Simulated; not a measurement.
# Ba2Pd2Na2H6TbSi2Os2, PBE: a self-consistent calculation at fixed positions

Program: an electronic-structure code (development build), plane waves with its own PAW datasets. The cell is a stack of two films. It was generated, and needn't be a real material.

## Input

Lengths are in Å, energies in eV and positions fractional. Keys for the starting density, mixing and convergence are left out.

```yaml
crystal:
  lattice:
    - [8.360098, 0.013011, -0.014134]
    - [1.602783, 4.85095, -0.019694]
    - [-0.012551, -0.0261, 7.467096]
  atoms:
    - { symbol: Ba, position: [0.22538, 0.301871, 0.097281] }
    - { symbol: Ba, position: [0.796497, 0.021574, 0.210089] }
    - { symbol: Pd, position: [0.51118, 0.152011, 0.537002] }
    - { symbol: Pd, position: [0.938564, 0.449516, 0.430958] }
    - { symbol: Na, position: [0.51348, 0.657733, 0.156115] }
    - { symbol: Na, position: [0.227205, 0.802565, 0.475351] }
    - { symbol: H, position: [0.441397, 0.931494, 0.421258] }
    - { symbol: H, position: [0.013174, 0.135902, 0.543117] }
    - { symbol: H, position: [0.228577, 0.815016, 0.120084] }
    - { symbol: H, position: [0.012173, 0.679636, 0.545782] }
    - { symbol: H, position: [0.440249, 0.460127, 0.41899] }
    - { symbol: H, position: [0.793843, 0.514346, 0.203492] }
    - { symbol: Tb, position: [0.353041, 0.68901, 0.841009] }
    - { symbol: Si, position: [0.65315, 0.029616, 0.810312] }
    - { symbol: Si, position: [0.048798, 0.337311, 0.876374] }
    - { symbol: Os, position: [0.953105, 0.876283, 0.769856] }
    - { symbol: Os, position: [0.749947, 0.477156, 0.909038] }
kpoints:
  mp_grid: { grid: [3, 4, 3], shift: [0.0, 0.0, 0.0] }
magnetization:
  spin_polarized: false
scf:
  occupations: { method: fermi_dirac }
  lower_state_search: "off"
hamiltonian:
  pseudopotentials: { kind: paw }
  xc: pbe
basis:
  ecutwfc: 420
```

## Result

- Free energy: -62886.0060 eV per cell, -3699.1768 eV per atom (its zero depends on the PAW datasets)
- Energy extrapolated to zero smearing: -62885.4800 eV per cell
- Valence electrons: 139
- k-points at the start of the run: 19
- Spin: not polarised

Electrons near each atom are the smooth valence density's integral over a sphere (radii in Å: Ba 1.40, Pd 1.40, Na 1.40, H 0.66, Tb 1.40, Si 1.40, Os 1.40). The spheres may overlap, only waves up to 11 Å⁻¹ are summed, and the values aren't ionic charges.

| Atom | Electrons |
|---|---|
| Ba 1 | 7.74 |
| Ba 2 | 7.43 |
| Pd 3 | 17.39 |
| Pd 4 | 17.29 |
| Na 5 | 8.55 |
| Na 6 | 8.41 |
| H 7 | 0.67 |
| H 8 | 0.62 |
| H 9 | 0.65 |
| H 10 | 0.67 |
| H 11 | 0.64 |
| H 12 | 0.60 |
| Tb 13 | 16.88 |
| Si 14 | 3.41 |
| Si 15 | 3.83 |
| Os 16 | 14.57 |
| Os 17 | 14.62 |

Long-wave Fourier components of the smooth valence density, as its integral over the cell times exp(-iG·r), in electrons:

| h k l | d, Å | Re | Im |
|---|---|---|---|
| 1 0 0 | 7.934 | 0.65 | 5.64 |
| 0 0 1 | 7.467 | -1.98 | 16.1 |
| 1 0 -1 | 5.440 | -6.45 | 3.04 |
| 1 0 1 | 5.435 | -2.39 | 3.43 |
| 1 1 0 | 4.877 | 8.86 | -4.21 |
| 0 1 0 | 4.848 | -11.7 | 9.72 |
| 1 1 -1 | 4.098 | 26.0 | -30.2 |
| 0 1 -1 | 4.079 | 0.40 | 7.40 |
| 1 1 1 | 4.069 | 6.69 | 0.48 |
| 0 1 1 | 4.053 | -24.7 | 18.9 |
| 2 0 0 | 3.967 | 11.1 | 23.4 |
| 0 0 2 | 3.733 | 11.4 | 20.3 |
| 2 1 0 | 3.693 | -6.24 | -15.7 |
| 1 -1 0 | 3.656 | -19.8 | -4.69 |

This state isn't known to be the ground state.
